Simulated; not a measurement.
# Sc2O4Cu2, r2SCAN +U: a self-consistent calculation at fixed positions

Program: an electronic-structure code (development build), plane waves with its own PAW datasets. The cell matches entry 1539824 of the Crystallography Open Database, at 0.964 times its volume per atom.

## Input

Lengths are in Å, energies in eV and positions fractional. Keys for the starting density, mixing and convergence are left out.

```yaml
crystal:
  lattice:
    - [0.0, 1.83364726, 11.25266358]
    - [3.17598697, 0.0, 0.0]
    - [0.0, -1.83365714, 5.62633179]
  atoms:
    - { symbol: Sc, position: [0.0, 0.5, 0.5] }
    - { symbol: Sc, position: [0.5, 0.0, 0.5] }
    - { symbol: O, position: [0.1052, 0.0, 0.1052] }
    - { symbol: O, position: [0.6052, 0.5, 0.1052] }
    - { symbol: O, position: [0.3948, 0.5, 0.8948] }
    - { symbol: O, position: [0.8948, 0.0, 0.8948] }
    - { symbol: Cu, position: [0.0, 0.0, 0.0] }
    - { symbol: Cu, position: [0.5, 0.5, 0.0] }
kpoints:
  mp_grid: { grid: [4, 6, 7], shift: [0.0, 0.5, 0.5] }
magnetization:
  spin_polarized: false
scf:
  occupations: { method: cold, width: 0.0707 }
hamiltonian:
  pseudopotentials: { kind: paw }
  xc: r2scan
  hubbard: { projectors: atomic, sites: [{ species: Cu, l: d, u_eff: 6.08 }] }
basis:
  ecutwfc: 500
```

## Result

- Free energy: -19827.0694 eV per cell, -2478.3837 eV per atom (its zero depends on the PAW datasets)
- Energy extrapolated to zero smearing: -19827.0694 eV per cell
- Valence electrons: 84
- k-points at the start of the run: 45
- Spin: not polarised

Electrons near each atom are the smooth valence density's integral over a sphere (radii in Å: Sc 1.40, O 0.95, Cu 1.40). The spheres may overlap, only waves up to 11 Å⁻¹ are summed, and the values aren't ionic charges.

| Atom | Electrons |
|---|---|
| Sc 1 | 10.03 |
| Sc 2 | 10.03 |
| O 3 | 5.84 |
| O 4 | 5.84 |
| O 5 | 5.84 |
| O 6 | 5.84 |
| Cu 7 | 19.34 |
| Cu 8 | 19.34 |

Eigenvalues of the Hubbard occupation matrices (for one spin):

- Cu 7 3d: 0.92 1.00 1.00 1.00 1.00
- Cu 8 3d: 0.92 1.00 1.00 1.00 1.00

Long-wave Fourier components of the smooth valence density, as its integral over the cell times exp(-iG·r), in electrons:

| h k l | d, Å | Re | Im |
|---|---|---|---|
| 2 0 1 | 5.626 | 7.89 | 0.00 |
| 4 0 2 | 2.813 | 28.6 | 0.00 |
| 1 1 0 | 2.715 | 29.7 | 0.00 |
| 1 -1 0 | 2.715 | 29.7 | 0.00 |
| 0 0 1 | 2.715 | 29.7 | 0.00 |
| 1 1 1 | 2.615 | 42.4 | 0.00 |
| 1 -1 1 | 2.615 | 42.4 | 0.00 |
| 2 0 0 | 2.615 | 42.4 | 0.00 |
| 3 1 1 | 2.304 | 22.3 | 0.00 |
| 3 -1 1 | 2.304 | 22.3 | 0.00 |
| 2 0 2 | 2.304 | 22.3 | 0.00 |
| 3 1 2 | 2.132 | 1.99 | 0.00 |
| 3 -1 2 | 2.132 | 1.99 | 0.00 |
| 4 0 1 | 2.132 | 1.99 | 0.00 |

This state isn't known to be the ground state.
